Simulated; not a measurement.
# PBi3Cl3, r2SCAN: a self-consistent calculation at fixed positions

Program: an electronic-structure code (development build), plane waves with its own PAW datasets. The cell is a known structure type with other elements put in, then strained and with its atoms displaced. It was generated, and needn't be a real material.

## Input

Lengths are in Å, energies in eV and positions fractional. Keys for the starting density, mixing and convergence are left out.

```yaml
crystal:
  lattice:
    - [5.616049, 0.014977, 0.003832]
    - [0.014977, 5.588763, -0.135469]
    - [0.003832, -0.135469, 5.800051]
  atoms:
    - { symbol: P, position: [0.969394, 0.029848, 0.981966] }
    - { symbol: Bi, position: [0.535025, 0.004995, 0.945899] }
    - { symbol: Bi, position: [0.99574, 0.510825, 0.993957] }
    - { symbol: Bi, position: [0.063196, 0.031816, 0.453682] }
    - { symbol: Cl, position: [0.979746, 0.473625, 0.499051] }
    - { symbol: Cl, position: [0.504743, 0.01836, 0.542067] }
    - { symbol: Cl, position: [0.527698, 0.47447, 0.025678] }
kpoints:
  mp_grid: { grid: [3, 3, 3], shift: [0.0, 0.5, 0.5] }
magnetization:
  spin_polarized: false
scf:
  occupations: { method: fermi_dirac }
  lower_state_search: "off"
hamiltonian:
  pseudopotentials: { kind: paw }
  xc: r2scan
basis:
  ecutwfc: 500
```

## Result

- Free energy: -41242.5226 eV per cell, -5891.7889 eV per atom (its zero depends on the PAW datasets)
- Energy extrapolated to zero smearing: -41242.4476 eV per cell
- Valence electrons: 71
- k-points at the start of the run: 14
- Spin: not polarised

Electrons near each atom are the smooth valence density's integral over a sphere (radii in Å: P 1.39, Bi 1.40, Cl 1.28). The spheres may overlap, only waves up to 11 Å⁻¹ are summed, and the values aren't ionic charges.

| Atom | Electrons |
|---|---|
| P 1 | 4.62 |
| Bi 2 | 12.95 |
| Bi 3 | 12.78 |
| Bi 4 | 12.81 |
| Cl 5 | 6.25 |
| Cl 6 | 6.37 |
| Cl 7 | 6.27 |

Long-wave Fourier components of the smooth valence density, as its integral over the cell times exp(-iG·r), in electrons:

| h k l | d, Å | Re | Im |
|---|---|---|---|
| 0 0 1 | 5.795 | 10.2 | 1.97 |
| 1 0 0 | 5.616 | 9.55 | 0.91 |
| 0 1 0 | 5.584 | 9.91 | -5.14 |
| 0 1 -1 | 4.120 | -11.4 | -0.17 |
| 1 0 1 | 4.036 | -11.9 | 0.94 |
| 1 0 -1 | 4.030 | -8.17 | 12.4 |
| 1 1 0 | 3.970 | -12.9 | -3.47 |
| 1 -1 0 | 3.949 | -12.1 | -1.77 |
| 0 1 1 | 3.929 | -11.8 | 4.72 |
| 1 1 -1 | 3.327 | -7.55 | 14.1 |
| 1 -1 1 | 3.317 | -12.6 | -4.94 |
| 1 1 1 | 3.227 | -12.0 | 1.00 |
| 1 -1 -1 | 3.212 | -9.99 | 8.72 |
| 0 0 2 | 2.897 | 30.8 | 7.14 |

This state isn't known to be the ground state.
